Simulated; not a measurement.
# VOCl4, PBE +U: a self-consistent calculation at fixed positions

Program: an electronic-structure code (development build), plane waves with its own PAW datasets. The cell is a known structure type with other elements put in, then strained and with its atoms displaced. It was generated, and needn't be a real material.

## Input

Lengths are in Å, energies in eV and positions fractional. Keys for the starting density, mixing and convergence are left out.

```yaml
crystal:
  lattice:
    - [-0.000473, 0.004751, 4.001313]
    - [4.279088, -4.260501, 1.995113]
    - [4.242328, 4.223268, -1.996116]
  atoms:
    - { symbol: V, position: [0.005026, 0.012269, 0.995745] }
    - { symbol: O, position: [0.56352, 0.9938, 0.998382] }
    - { symbol: Cl, position: [0.362499, 0.8008, 0.297183] }
    - { symbol: Cl, position: [0.135844, 0.666915, 0.820798] }
    - { symbol: Cl, position: [0.791977, 0.210354, 0.642532] }
    - { symbol: Cl, position: [0.021449, 0.307123, 0.184024] }
kpoints:
  mp_grid: { grid: [5, 3, 3], shift: [0.0, 0.0, 0.0] }
magnetization:
  spin_polarized: true
scf:
  occupations: { method: fermi_dirac }
hamiltonian:
  pseudopotentials: { kind: paw }
  xc: pbe
  hubbard:
    projectors: all-electron-ortho-atomic
    sites: [{ species: V, l: d, u_eff: 4.85 }]
basis:
  ecutwfc: 420
```

## Result

- Free energy: -7795.5554 eV per cell, -1299.2592 eV per atom (its zero depends on the PAW datasets)
- Energy extrapolated to zero smearing: -7795.4760 eV per cell
- Valence electrons: 47
- k-points at the start of the run: 23
- Spin: collinear
- Total spin moment of the cell: about -0.9 μB

Electrons near each atom are the smooth valence density's integral over a sphere (radii in Å: V 1.40, O 0.95, Cl 1.28). The spheres may overlap, only waves up to 11 Å⁻¹ are summed, and the values aren't ionic charges. The spin moments are the program's own, from other spheres that don't overlap.

| Atom | Electrons | Spin moment, μB |
|---|---|---|
| V 1 | 12.71 | 0.69 |
| O 2 | 5.51 | -0.53 |
| Cl 3 | 6.12 | -0.27 |
| Cl 4 | 6.08 | -0.31 |
| Cl 5 | 6.06 | -0.27 |
| Cl 6 | 6.20 | -0.14 |

Eigenvalues of the Hubbard occupation matrices (spin up; spin down):

- V 1 3d: 0.24 0.36 0.45 0.49 0.63; 0.13 0.14 0.17 0.30 0.38

Long-wave Fourier components of the smooth valence density, as its integral over the cell times exp(-iG·r), in electrons:

| h k l | d, Å | Re | Im |
|---|---|---|---|
| 0 1 0 | 6.040 | 15.0 | -1.19 |
| 0 0 1 | 5.988 | 16.2 | -0.71 |
| 0 1 1 | 4.261 | 12.1 | 0.17 |
| 0 1 -1 | 4.244 | 11.8 | 1.94 |
| 1 0 0 | 3.623 | 10.1 | -1.30 |
| 1 0 -1 | 3.622 | 11.7 | -4.00 |
| 1 1 0 | 3.622 | 10.5 | -2.73 |
| 1 1 -1 | 3.616 | 11.5 | -2.48 |
| 0 2 0 | 3.020 | 2.08 | -1.24 |
| 0 0 2 | 2.994 | 4.30 | -0.88 |
| 1 -1 -1 | 2.765 | 1.65 | 3.13 |
| 1 -1 0 | 2.763 | -5.15 | 7.10 |
| 1 2 0 | 2.762 | 2.20 | -0.61 |
| 1 2 -1 | 2.757 | -5.28 | 5.14 |

This state isn't known to be the ground state.
